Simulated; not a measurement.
# Lu2Br2O2, HSE06: a self-consistent calculation at fixed positions

Program: an electronic-structure code (development build), plane waves with its own PAW datasets. The cell is strained, with displaced atoms. It was generated, and needn't be a real material.

## Input

Lengths are in Å, energies in eV and positions fractional. Keys for the starting density, mixing and convergence are left out.

```yaml
crystal:
  lattice:
    - [3.800767, 0.007108, -0.005246]
    - [0.007108, 3.802226, -0.006098]
    - [-0.011642, -0.013532, 8.397879]
  atoms:
    - { symbol: Lu, position: [0.763481, 0.758445, 0.387002] }
    - { symbol: Lu, position: [0.273578, 0.24092, 0.658927] }
    - { symbol: Br, position: [0.186476, 0.240278, 0.143748] }
    - { symbol: Br, position: [0.743466, 0.763882, 0.801275] }
    - { symbol: O, position: [0.749576, 0.258, 0.496854] }
    - { symbol: O, position: [0.264557, 0.780532, 0.524475] }
kpoints:
  mp_grid: { grid: [3, 3, 1], shift: [0, 0, 0] }
magnetization:
  spin_polarized: false
scf:
  occupations: { method: fermi_dirac }
hamiltonian:
  pseudopotentials: { kind: paw }
  xc: hse06
basis:
  ecutwfc: 420
```

## Result

The hybrid ran on the mesh above. Its free energy and density were then corrected to a 5×5×2 mesh, by adding the change that a PBE run showed between the two meshes.

- Free energy: -36180.8452 eV per cell, -6030.1409 eV per atom (its zero depends on the PAW datasets)
- Valence electrons: 76
- k-points at the start of the run: 5
- Spin: not polarised

Electrons near each atom are the smooth valence density's integral over a sphere (radii in Å: Lu 1.40, Br 1.40, O 0.95). The spheres may overlap, only waves up to 11 Å⁻¹ are summed, and the values aren't ionic charges.

| Atom | Electrons |
|---|---|
| Lu 1 | 23.03 |
| Lu 2 | 22.95 |
| Br 3 | 6.08 |
| Br 4 | 6.21 |
| O 5 | 5.83 |
| O 6 | 5.83 |

Long-wave Fourier components of the smooth valence density, as its integral over the cell times exp(-iG·r), in electrons:

| h k l | d, Å | Re | Im |
|---|---|---|---|
| 0 0 1 | 8.398 | -36.2 | 6.14 |
| 0 0 2 | 4.199 | 0.70 | -1.68 |
| 0 1 0 | 3.802 | 3.47 | -0.11 |
| 1 0 0 | 3.801 | -0.26 | 0.49 |
| 0 1 -1 | 3.468 | -22.1 | -5.48 |
| 1 0 -1 | 3.466 | -20.5 | -0.39 |
| 0 1 1 | 3.459 | 18.5 | -4.42 |
| 1 0 1 | 3.459 | 23.7 | -9.77 |
| 0 1 -2 | 2.823 | 34.1 | 7.93 |
| 1 0 -2 | 2.822 | 37.3 | 5.31 |
| 1 0 2 | 2.814 | -35.9 | 10.8 |
| 0 1 2 | 2.814 | -33.8 | 7.40 |
| 0 0 3 | 2.799 | 12.6 | -12.5 |
| 1 1 0 | 2.693 | -27.9 | 1.39 |

This state isn't known to be the ground state.
